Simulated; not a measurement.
# Ag7Cd7, r2SCAN: a self-consistent calculation at fixed positions

Program: an electronic-structure code (development build), plane waves with its own PAW datasets. The cell is a slab in vacuum. It was generated, and needn't be a real material.

## Input

Lengths are in Å, energies in eV and positions fractional. Keys for the starting density, mixing and convergence are left out.

```yaml
crystal:
  lattice:
    - [3.386533, 0.0, 0.0]
    - [-0.083911, -3.420148, 0.0]
    - [0.0, 0.0, 39.77081107]
  atoms:
    - { symbol: Ag, position: [0.971353, 0.019911, 0.25224925] }
    - { symbol: Ag, position: [0.96367, 0.000217, 0.34874426] }
    - { symbol: Ag, position: [0.011918, 0.928538, 0.42800685] }
    - { symbol: Ag, position: [0.036924, 0.890731, 0.52218993] }
    - { symbol: Ag, position: [0.016098, 0.915988, 0.60576459] }
    - { symbol: Ag, position: [0.956738, 0.999724, 0.69251116] }
    - { symbol: Ag, position: [0.929313, 0.850408, 0.78627542] }
    - { symbol: Cd, position: [0.472622, 0.45247, 0.21372458] }
    - { symbol: Cd, position: [0.54889, 0.484076, 0.30688852] }
    - { symbol: Cd, position: [0.436848, 0.424536, 0.39581951] }
    - { symbol: Cd, position: [0.53622, 0.460517, 0.47605285] }
    - { symbol: Cd, position: [0.469829, 0.511983, 0.57428832] }
    - { symbol: Cd, position: [0.514785, 0.437752, 0.64611162] }
    - { symbol: Cd, position: [0.566958, 0.325099, 0.74662737] }
kpoints:
  mp_grid: { grid: [5, 5, 1], shift: [0.5, 0.5, 0.0] }
magnetization:
  spin_polarized: false
scf:
  occupations: { method: fermi_dirac }
  lower_state_search: "off"
hamiltonian:
  pseudopotentials: { kind: paw }
  xc: r2scan
efield:
  axis: 3
  dipole_correction: true
  amplitude: -0.051
basis:
  ecutwfc: 500
```

## Result

- Free energy: -111102.1630 eV per cell, -7935.8688 eV per atom (its zero depends on the PAW datasets)
- Energy extrapolated to zero smearing: -111102.0863 eV per cell
- Valence electrons: 273
- k-points at the start of the run: 13
- Spin: not polarised

Electrons near each atom are the smooth valence density's integral over a sphere (radii in Å: Ag 1.40, Cd 1.40). The spheres may overlap, only waves up to 11 Å⁻¹ are summed, and the values aren't ionic charges.

| Atom | Electrons |
|---|---|
| Ag 1 | 18.02 |
| Ag 2 | 18.04 |
| Ag 3 | 18.16 |
| Ag 4 | 17.97 |
| Ag 5 | 18.27 |
| Ag 6 | 17.97 |
| Ag 7 | 17.99 |
| Cd 8 | 18.67 |
| Cd 9 | 18.67 |
| Cd 10 | 18.85 |
| Cd 11 | 18.67 |
| Cd 12 | 18.91 |
| Cd 13 | 18.76 |
| Cd 14 | 18.75 |

Long-wave Fourier components of the smooth valence density, as its integral over the cell times exp(-iG·r), in electrons:

| h k l | d, Å | Re | Im |
|---|---|---|---|
| 0 0 1 | 39.771 | -133 | -0.62 |
| 0 0 2 | 19.885 | -43.5 | -1.07 |
| 0 0 3 | 13.257 | 20.7 | 1.52 |
| 0 0 4 | 9.943 | 22.9 | 0.65 |
| 0 0 5 | 7.954 | 28.9 | -2.74 |
| 0 0 6 | 6.628 | -29.8 | 5.05 |
| 0 0 7 | 5.681 | -23.7 | -7.18 |
| 0 0 8 | 4.971 | 7.35 | 3.97 |
| 0 0 9 | 4.419 | 21.8 | 3.63 |
| 0 0 10 | 3.977 | 16.5 | -5.78 |
| 0 0 11 | 3.615 | -39.6 | 0.14 |
| 0 1 0 | 3.420 | -5.83 | -2.39 |
| 0 1 1 | 3.408 | -3.47 | 6.53 |
| 0 1 -1 | 3.408 | 13.9 | -18.4 |

This state isn't known to be the ground state.
